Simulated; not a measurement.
# TlHg, a composed functional: a self-consistent calculation at fixed positions

Program: an electronic-structure code (development build), plane waves with its own PAW datasets. The cell is a known structure type with other elements put in, then strained and with its atoms displaced. It was generated, and needn't be a real material.

## Input

Lengths are in Å, energies in eV and positions fractional. Keys for the starting density, mixing and convergence are left out.

```yaml
crystal:
  lattice:
    - [3.732972, 0.062136, -0.01981]
    - [0.062136, 3.789987, -0.12965]
    - [-0.01981, -0.12965, 3.592755]
  atoms:
    - { symbol: Tl, position: [0.499615, 0.496597, 0.486293] }
    - { symbol: Hg, position: [0.002108, 0.995529, 0.010343] }
kpoints:
  mp_grid: { grid: [3, 3, 4], shift: [0, 0, 0] }
magnetization:
  spin_polarized: false
scf:
  occupations: { method: fermi_dirac }
hamiltonian:
  pseudopotentials: { kind: paw }
  xc:
    exchange: pbe
    correlation: pbe
    exx: { coeff: 0.355, omega: 0.28 }
basis:
  ecutwfc: 420
```

## Result

The hybrid ran on the mesh above. Its free energy and density were then corrected to a 5×5×5 mesh, by adding the change that a PBE run showed between the two meshes.

- Free energy: -25267.1919 eV per cell, -12633.5960 eV per atom (its zero depends on the PAW datasets)
- Valence electrons: 33
- k-points at the start of the run: 19
- Spin: not polarised

Electrons near each atom are the smooth valence density's integral over a sphere (radii in Å: Tl 1.40, Hg 1.40). The spheres may overlap, only waves up to 11 Å⁻¹ are summed, and the values aren't ionic charges.

| Atom | Electrons |
|---|---|
| Tl 1 | 11.26 |
| Hg 2 | 18.57 |

Long-wave Fourier components of the smooth valence density, as its integral over the cell times exp(-iG·r), in electrons:

| h k l | d, Å | Re | Im |
|---|---|---|---|
| 0 1 0 | 3.781 | 6.17 | 0.23 |
| 1 0 0 | 3.731 | 6.17 | -0.21 |
| 0 0 1 | 3.586 | 6.07 | -1.63 |
| 1 1 0 | 2.700 | 17.5 | 0.31 |
| 0 1 -1 | 2.698 | 17.4 | 0.67 |
| 1 -1 0 | 2.614 | 16.8 | -0.56 |
| 1 0 -1 | 2.597 | 16.7 | 0.08 |
| 1 0 1 | 2.574 | 16.5 | -0.34 |
| 0 1 1 | 2.516 | 16.1 | 0.20 |
| 1 1 -1 | 2.218 | 4.41 | 1.01 |
| 1 -1 1 | 2.156 | 4.26 | -1.22 |
| 1 1 1 | 2.101 | 4.20 | -0.89 |
| 1 -1 -1 | 2.071 | 4.14 | 0.62 |
| 0 2 0 | 1.891 | 10.5 | 0.55 |

This state isn't known to be the ground state.
